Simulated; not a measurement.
# Gd2Mn2Si2, PBE0: a self-consistent calculation at fixed positions

Program: an electronic-structure code (development build), plane waves with its own PAW datasets. The cell is strained, with displaced atoms. It was generated, and needn't be a real material.

## Input

Lengths are in Å, energies in eV and positions fractional. Keys for the starting density, mixing and convergence are left out.

```yaml
crystal:
  lattice:
    - [4.072342, 0.011956, -0.005886]
    - [0.011956, 4.057545, 0.007092]
    - [-0.010495, 0.012644, 7.256071]
  atoms:
    - { symbol: Gd, position: [0.250473, 0.289526, 0.671118], spin: 7.0 }
    - { symbol: Gd, position: [0.725381, 0.753612, 0.347434], spin: 7.0 }
    - { symbol: Mn, position: [0.715246, 0.275844, 0.989428], spin: 4.5 }
    - { symbol: Mn, position: [0.245489, 0.825663, 0.019056], spin: 4.5 }
    - { symbol: Si, position: [0.313869, 0.24519, 0.251597] }
    - { symbol: Si, position: [0.751591, 0.732582, 0.751985] }
kpoints:
  mp_grid: { grid: [3, 3, 2], shift: [0, 0, 0] }
magnetization:
  spin_polarized: true
scf:
  occupations: { method: fermi_dirac }
hamiltonian:
  pseudopotentials: { kind: paw }
  xc: pbe0
basis:
  ecutwfc: 420
```

## Result

The hybrid ran on the mesh above. Its free energy and density were then corrected to a 5×5×3 mesh, by adding the change that a PBE run showed between the two meshes.

- Free energy: -27738.3534 eV per cell, -4623.0589 eV per atom (its zero depends on the PAW datasets)
- Valence electrons: 74
- k-points at the start of the run: 10
- Spin: collinear
- Total spin moment of the cell: about 16.0 μB

Electrons near each atom are the smooth valence density's integral over a sphere (radii in Å: Gd 1.40, Mn 1.40, Si 1.40). The spheres may overlap, only waves up to 11 Å⁻¹ are summed, and the values aren't ionic charges. The spin moments are the program's own, from other spheres that don't overlap.

| Atom | Electrons | Spin moment, μB |
|---|---|---|
| Gd 1 | 15.78 | 7.23 |
| Gd 2 | 15.80 | 7.20 |
| Mn 3 | 14.20 | 4.15 |
| Mn 4 | 14.21 | -3.89 |
| Si 5 | 3.55 | -0.04 |
| Si 6 | 3.49 | -0.05 |

Long-wave Fourier components of the smooth valence density, as its integral over the cell times exp(-iG·r), in electrons:

| h k l | d, Å | Re | Im |
|---|---|---|---|
| 0 0 1 | 7.256 | 10.8 | 0.24 |
| 1 0 0 | 4.072 | -5.17 | -0.31 |
| 0 1 0 | 4.058 | 0.52 | -0.76 |
| 0 0 2 | 3.628 | 8.14 | 0.13 |
| 1 0 -1 | 3.556 | -15.8 | -3.34 |
| 1 0 1 | 3.547 | 13.6 | 0.66 |
| 0 1 1 | 3.547 | 22.9 | -6.23 |
| 0 1 -1 | 3.536 | -13.8 | 1.39 |
| 1 1 0 | 2.883 | -2.31 | -2.38 |
| 1 -1 0 | 2.866 | 3.11 | -4.99 |
| 1 0 -2 | 2.713 | 19.3 | 3.57 |
| 0 1 2 | 2.709 | -9.19 | 1.48 |
| 1 0 2 | 2.705 | -21.1 | 0.28 |
| 0 1 -2 | 2.700 | 17.2 | -0.14 |

This state isn't known to be the ground state.
